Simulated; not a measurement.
# As3LaV, BLYP +U: a self-consistent calculation at fixed positions

Program: an electronic-structure code (development build), plane waves with its own PAW datasets. The cell is a known structure type with other elements put in, then strained and with its atoms displaced. It was generated, and needn't be a real material.

## Input

Lengths are in Å, energies in eV and positions fractional. Keys for the starting density, mixing and convergence are left out.

```yaml
crystal:
  lattice:
    - [4.572592, -0.043774, 0.041682]
    - [-0.043774, 4.44, 0.032474]
    - [0.041682, 0.032474, 4.499842]
  atoms:
    - { symbol: As, position: [0.504707, 0.493983, 0.967216] }
    - { symbol: As, position: [0.997592, 0.465553, 0.515551] }
    - { symbol: As, position: [0.496258, 0.98504, 0.502327] }
    - { symbol: La, position: [0.008513, 0.020934, 0.000664] }
    - { symbol: V, position: [0.516656, 0.511598, 0.49257] }
kpoints:
  mp_grid: { grid: [4, 4, 4], shift: [0.5, 0.0, 0.0] }
magnetization:
  spin_polarized: false
scf:
  occupations: { method: fermi_dirac }
  lower_state_search: "off"
hamiltonian:
  pseudopotentials: { kind: paw }
  xc: blyp
  hubbard:
    projectors: all-electron-ortho-atomic
    sites: [{ species: As, l: p, u_eff: 6.0 }]
basis:
  ecutwfc: 420
```

## Result

- Free energy: -23775.1134 eV per cell, -4755.0227 eV per atom (its zero depends on the PAW datasets)
- Energy extrapolated to zero smearing: -23775.0600 eV per cell
- Valence electrons: 69
- k-points at the start of the run: 32
- Spin: not polarised

Electrons near each atom are the smooth valence density's integral over a sphere (radii in Å: As 1.40, La 1.40, V 1.40). The spheres may overlap, only waves up to 11 Å⁻¹ are summed, and the values aren't ionic charges.

| Atom | Electrons |
|---|---|
| As 1 | 14.60 |
| As 2 | 14.55 |
| As 3 | 14.64 |
| La 4 | 8.27 |
| V 5 | 13.42 |

Eigenvalues of the Hubbard occupation matrices (for one spin):

- As 1 4p: 0.58 0.60 0.63
- As 2 4p: 0.59 0.60 0.64
- As 3 4p: 0.58 0.59 0.64

Long-wave Fourier components of the smooth valence density, as its integral over the cell times exp(-iG·r), in electrons:

| h k l | d, Å | Re | Im |
|---|---|---|---|
| 1 0 0 | 4.571 | -16.2 | 1.01 |
| 0 0 1 | 4.499 | -16.4 | 3.39 |
| 0 1 0 | 4.439 | -16.0 | -2.09 |
| 1 0 1 | 3.237 | 2.93 | -1.67 |
| 1 -1 0 | 3.216 | 2.93 | 2.25 |
| 0 1 1 | 3.183 | 2.87 | -3.00 |
| 1 0 -1 | 3.177 | 2.82 | 0.11 |
| 1 1 0 | 3.154 | 2.67 | -5.95 |
| 0 1 -1 | 3.137 | 2.10 | 2.21 |
| 1 -1 1 | 2.619 | 22.6 | -2.08 |
| 1 -1 -1 | 2.614 | 22.7 | -3.14 |
| 1 1 1 | 2.611 | 22.8 | 4.60 |
| 1 1 -1 | 2.555 | 22.0 | 3.48 |
| 2 0 0 | 2.286 | 33.1 | -1.46 |

This state isn't known to be the ground state.
